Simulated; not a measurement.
# Ho4Ni4, PBE: a self-consistent calculation at fixed positions

Program: an electronic-structure code (development build), plane waves with its own PAW datasets. The cell is disordered. It was generated, and needn't be a real material.

## Input

Lengths are in Å, energies in eV and positions fractional. Keys for the starting density, mixing and convergence are left out.

```yaml
crystal:
  lattice:
    - [5.20124, 1.181197, 0.757923]
    - [-0.377702, 7.031189, -1.043544]
    - [1.021423, -0.05671, 4.604878]
  atoms:
    - { symbol: Ho, position: [0.701218, 0.735992, 0.625326] }
    - { symbol: Ho, position: [0.596438, 0.155998, 0.522958] }
    - { symbol: Ho, position: [0.503928, 0.445556, 0.129096] }
    - { symbol: Ho, position: [0.255815, 0.887051, 0.329816] }
    - { symbol: Ni, position: [0.010498, 0.255613, 0.671105] }
    - { symbol: Ni, position: [0.004796, 0.440288, 0.128253] }
    - { symbol: Ni, position: [0.889309, 0.833569, 0.072882] }
    - { symbol: Ni, position: [0.255589, 0.583963, 0.751688] }
kpoints:
  mp_grid: { grid: [4, 3, 4], shift: [0.5, 0.0, 0.0] }
magnetization:
  spin_polarized: false
scf:
  occupations: { method: fermi_dirac }
  lower_state_search: "off"
hamiltonian:
  pseudopotentials: { kind: paw }
  xc: pbe
basis:
  ecutwfc: 420
```

## Result

- Free energy: -68625.7637 eV per cell, -8578.2205 eV per atom (its zero depends on the PAW datasets)
- Energy extrapolated to zero smearing: -68624.4260 eV per cell
- Valence electrons: 156
- k-points at the start of the run: 24
- Spin: not polarised

Electrons near each atom are the smooth valence density's integral over a sphere (radii in Å: Ho 1.40, Ni 1.38). The spheres may overlap, only waves up to 11 Å⁻¹ are summed, and the values aren't ionic charges.

| Atom | Electrons |
|---|---|
| Ho 1 | 19.17 |
| Ho 2 | 19.11 |
| Ho 3 | 19.16 |
| Ho 4 | 19.11 |
| Ni 5 | 17.50 |
| Ni 6 | 17.60 |
| Ni 7 | 17.63 |
| Ni 8 | 17.72 |

Long-wave Fourier components of the smooth valence density, as its integral over the cell times exp(-iG·r), in electrons:

| h k l | d, Å | Re | Im |
|---|---|---|---|
| 0 1 0 | 6.850 | -17.2 | 9.18 |
| 1 0 0 | 4.937 | 6.48 | 2.24 |
| 1 1 0 | 4.497 | 0.57 | 10.3 |
| 0 0 1 | 4.308 | -7.05 | -1.27 |
| 0 1 -1 | 4.102 | -30.6 | 14.8 |
| 1 0 1 | 4.101 | 13.9 | 0.40 |
| 1 -1 0 | 3.646 | -1.52 | 9.80 |
| 1 -1 1 | 3.583 | -18.2 | 1.71 |
| 1 1 1 | 3.458 | 2.17 | 4.09 |
| 0 2 0 | 3.425 | -10.4 | 18.4 |
| 0 1 1 | 3.316 | -21.0 | 2.26 |
| 1 2 0 | 3.155 | -7.88 | -6.54 |
| 0 2 -1 | 3.049 | -16.4 | 59.6 |
| 1 1 -1 | 2.851 | 4.40 | 21.9 |

This state isn't known to be the ground state.
